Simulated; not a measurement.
# K2PbF6, a composed functional: a self-consistent calculation at fixed positions

Program: an electronic-structure code (development build), plane waves with its own PAW datasets. The cell is a known structure type with other elements put in, then strained and with its atoms displaced. It was generated, and needn't be a real material.

## Input

Lengths are in Å, energies in eV and positions fractional. Keys for the starting density, mixing and convergence are left out.

```yaml
crystal:
  lattice:
    - [3.217643, 5.371853, 0.011905]
    - [-3.530351, 5.552395, 0.005583]
    - [0.003617, 0.005777, 3.757458]
  atoms:
    - { symbol: K, position: [0.374792, 0.334806, 0.484149] }
    - { symbol: K, position: [0.699747, 0.642264, 0.500158] }
    - { symbol: Pb, position: [0.026268, 0.005257, 0.028831] }
    - { symbol: F, position: [0.267232, 0.732798, 0.44583] }
    - { symbol: F, position: [0.759863, 0.002962, 0.557361] }
    - { symbol: F, position: [0.000459, 0.227754, 0.515169] }
    - { symbol: F, position: [0.602364, 0.384812, 0.037732] }
    - { symbol: F, position: [0.329597, 0.030216, 0.991581] }
    - { symbol: F, position: [0.011869, 0.655166, 0.001726] }
kpoints:
  mp_grid: { grid: [3, 3, 5], shift: [0.5, 0.5, 0.5] }
magnetization:
  spin_polarized: false
scf:
  occupations: { method: fermi_dirac }
  lower_state_search: "off"
hamiltonian:
  pseudopotentials: { kind: paw }
  xc:
    exchange: { pbe: { weight: 1.0, kappa: 1.008, mu: 0.1505 } }
    correlation: { pbe: { weight: 1.0, beta: 0.0625 } }
basis:
  ecutwfc: 420
```

## Result

- Free energy: -19653.3645 eV per cell, -2183.7072 eV per atom (its zero depends on the PAW datasets)
- Energy extrapolated to zero smearing: -19653.3603 eV per cell
- Valence electrons: 74
- k-points at the start of the run: 23
- Spin: not polarised

Electrons near each atom are the smooth valence density's integral over a sphere (radii in Å: K 1.40, Pb 1.40, F 0.96). The spheres may overlap, only waves up to 11 Å⁻¹ are summed, and the values aren't ionic charges.

| Atom | Electrons |
|---|---|
| K 1 | 7.96 |
| K 2 | 7.88 |
| Pb 3 | 11.77 |
| F 4 | 6.64 |
| F 5 | 6.62 |
| F 6 | 6.65 |
| F 7 | 6.63 |
| F 8 | 6.69 |
| F 9 | 6.60 |

Long-wave Fourier components of the smooth valence density, as its integral over the cell times exp(-iG·r), in electrons:

| h k l | d, Å | Re | Im |
|---|---|---|---|
| 0 1 0 | 5.882 | 7.37 | -1.21 |
| 1 0 0 | 5.598 | 7.82 | -2.34 |
| 1 1 0 | 5.456 | 12.1 | 0.13 |
| 0 0 1 | 3.757 | -2.82 | -2.68 |
| 1 -1 0 | 3.370 | 9.98 | -7.54 |
| 1 2 0 | 3.278 | 2.00 | -5.97 |
| 0 1 -1 | 3.167 | 5.18 | -1.98 |
| 0 1 1 | 3.166 | 7.54 | 2.97 |
| 2 1 0 | 3.129 | 2.10 | -3.71 |
| 1 0 1 | 3.125 | 2.55 | -3.77 |
| 1 0 -1 | 3.115 | 9.34 | -5.20 |
| 1 1 1 | 3.099 | 3.35 | -5.17 |
| 1 1 -1 | 3.090 | 5.00 | 3.51 |
| 0 2 0 | 2.941 | 2.24 | -5.50 |

This state isn't known to be the ground state.
